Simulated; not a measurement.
# CAlH5, PBE: a self-consistent calculation at fixed positions

Program: an electronic-structure code (development build), plane waves with its own PAW datasets. The system is an isolated atom, molecule or cluster in a periodic box.

## Input

Lengths are in Å, energies in eV and positions fractional. Keys for the starting density, mixing and convergence are left out.

```yaml
crystal:
  lattice:
    - [11.273619, 0.0, 0.0]
    - [0.0, 10.296708, 0.0]
    - [0.0, 0.0, 10.392392]
  atoms:
    - { symbol: C, position: [0.416420432, 0.557472119, 0.546554165] }
    - { symbol: Al, position: [0.542252483, 0.441891016, 0.486745958] }
    - { symbol: H, position: [0.40038853, 0.630766669, 0.467636265] }
    - { symbol: H, position: [0.438629913, 0.606380686, 0.634166215] }
    - { symbol: H, position: [0.337237569, 0.504073434, 0.554183132] }
    - { symbol: H, position: [0.530210379, 0.369233331, 0.365833785] }
    - { symbol: H, position: [0.662762431, 0.438940297, 0.558955276] }
kpoints:
  mp_grid: { grid: [1, 1, 1], shift: [0.0, 0.0, 0.0] }
magnetization:
  spin_polarized: false
scf:
  occupations: { method: fixed }
  lower_state_search: "off"
hamiltonian:
  pseudopotentials: { kind: paw }
  xc: pbe
basis:
  ecutwfc: 420
```

## Result

- Free energy: -867.1946 eV per cell, -123.8849 eV per atom (its zero depends on the PAW datasets)
- Valence electrons: 12
- k-points at the start of the run: 1
- Spin: not polarised

Electrons near each atom are the smooth valence density's integral over a sphere (radii in Å: C 1.06, Al 1.40, H 0.66). The spheres may overlap, only waves up to 11 Å⁻¹ are summed, and the values aren't ionic charges.

| Atom | Electrons |
|---|---|
| C 1 | 4.50 |
| Al 2 | 2.58 |
| H 3 | 0.82 |
| H 4 | 0.89 |
| H 5 | 0.91 |
| H 6 | 0.74 |
| H 7 | 0.70 |

Long-wave Fourier components of the smooth valence density, as its integral over the cell times exp(-iG·r), in electrons:

| h k l | d, Å | Re | Im |
|---|---|---|---|
| 1 0 0 | 11.274 | -9.50 | -1.94 |
| 0 0 1 | 10.392 | -10.3 | 1.36 |
| 0 1 0 | 10.297 | -9.98 | 0.65 |
| 1 0 1 | 7.641 | 8.87 | 0.96 |
| 1 0 -1 | 7.641 | 7.29 | 2.61 |
| 1 1 0 | 7.603 | 9.87 | 1.15 |
| 1 -1 0 | 7.603 | 5.80 | 2.27 |
| 0 1 1 | 7.314 | 7.37 | -2.18 |
| 0 1 -1 | 7.314 | 9.90 | 0.68 |
| 1 1 1 | 6.136 | -7.96 | 0.29 |
| 1 1 -1 | 6.136 | -9.02 | -2.12 |
| 1 -1 1 | 6.136 | -6.84 | -1.58 |
| 1 -1 -1 | 6.136 | -3.10 | -2.88 |
| 2 0 0 | 5.637 | 4.14 | 3.19 |

This state isn't known to be the ground state.
